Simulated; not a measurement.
# Ag2Be4, a composed functional: a self-consistent calculation at fixed positions

Program: an electronic-structure code (development build), plane waves with its own PAW datasets. The cell is a known structure type with other elements put in, at an estimated volume, with no exact symmetry. It was generated, and needn't be a real material.

## Input

Lengths are in Å, energies in eV and positions fractional. Keys for the starting density, mixing and convergence are left out.

```yaml
crystal:
  lattice:
    - [-0.01204811, 3.24935816, 3.28294049]
    - [3.17822686, 0.00522912, 3.26566325]
    - [3.14340909, 3.19726315, 0.0400459]
  atoms:
    - { symbol: Ag, position: [0.982161, 0.034712, 0.974055] }
    - { symbol: Ag, position: [0.252897, 0.285922, 0.189444] }
    - { symbol: Be, position: [0.625901, 0.617627, 0.637186] }
    - { symbol: Be, position: [0.108166, 0.651338, 0.60802] }
    - { symbol: Be, position: [0.637759, 0.610162, 0.119658] }
    - { symbol: Be, position: [0.641155, 0.124421, 0.605004] }
kpoints:
  mp_grid: { grid: [5, 5, 5], shift: [0.0, 0.5, 0.5] }
magnetization:
  spin_polarized: false
scf:
  occupations: { method: fermi_dirac }
  lower_state_search: "off"
hamiltonian:
  pseudopotentials: { kind: paw }
  xc: { exchange: r2scan, correlation: pbe }
basis:
  ecutwfc: 500
```

## Result

- Free energy: -15580.0916 eV per cell, -2596.6819 eV per atom (its zero depends on the PAW datasets)
- Energy extrapolated to zero smearing: -15580.0723 eV per cell
- Valence electrons: 46
- k-points at the start of the run: 63
- Spin: not polarised

Electrons near each atom are the smooth valence density's integral over a sphere (radii in Å: Ag 1.40, Be 1.31). The spheres may overlap, only waves up to 11 Å⁻¹ are summed, and the values aren't ionic charges.

| Atom | Electrons |
|---|---|
| Ag 1 | 18.33 |
| Ag 2 | 18.32 |
| Be 3 | 2.10 |
| Be 4 | 2.07 |
| Be 5 | 2.11 |
| Be 6 | 2.09 |

Long-wave Fourier components of the smooth valence density, as its integral over the cell times exp(-iG·r), in electrons:

| h k l | d, Å | Re | Im |
|---|---|---|---|
| 1 0 0 | 3.741 | 13.0 | -11.3 |
| 1 1 1 | 3.722 | 11.2 | 13.7 |
| 0 1 0 | 3.716 | 9.53 | -15.8 |
| 0 0 1 | 3.662 | 18.1 | -9.73 |
| 1 1 0 | 3.254 | 0.48 | 1.81 |
| 1 0 1 | 3.220 | 0.18 | -1.11 |
| 0 1 1 | 3.167 | -0.13 | -2.76 |
| 2 1 1 | 2.309 | 19.8 | 2.80 |
| 1 2 1 | 2.278 | 19.5 | -2.44 |
| 1 -1 0 | 2.275 | 18.9 | 5.11 |
| 0 1 -1 | 2.269 | 17.1 | -9.21 |
| 1 0 -1 | 2.261 | 18.7 | -4.30 |
| 1 1 2 | 2.241 | 17.8 | 6.92 |
| 2 2 1 | 1.966 | 7.21 | -8.46 |

This state isn't known to be the ground state.
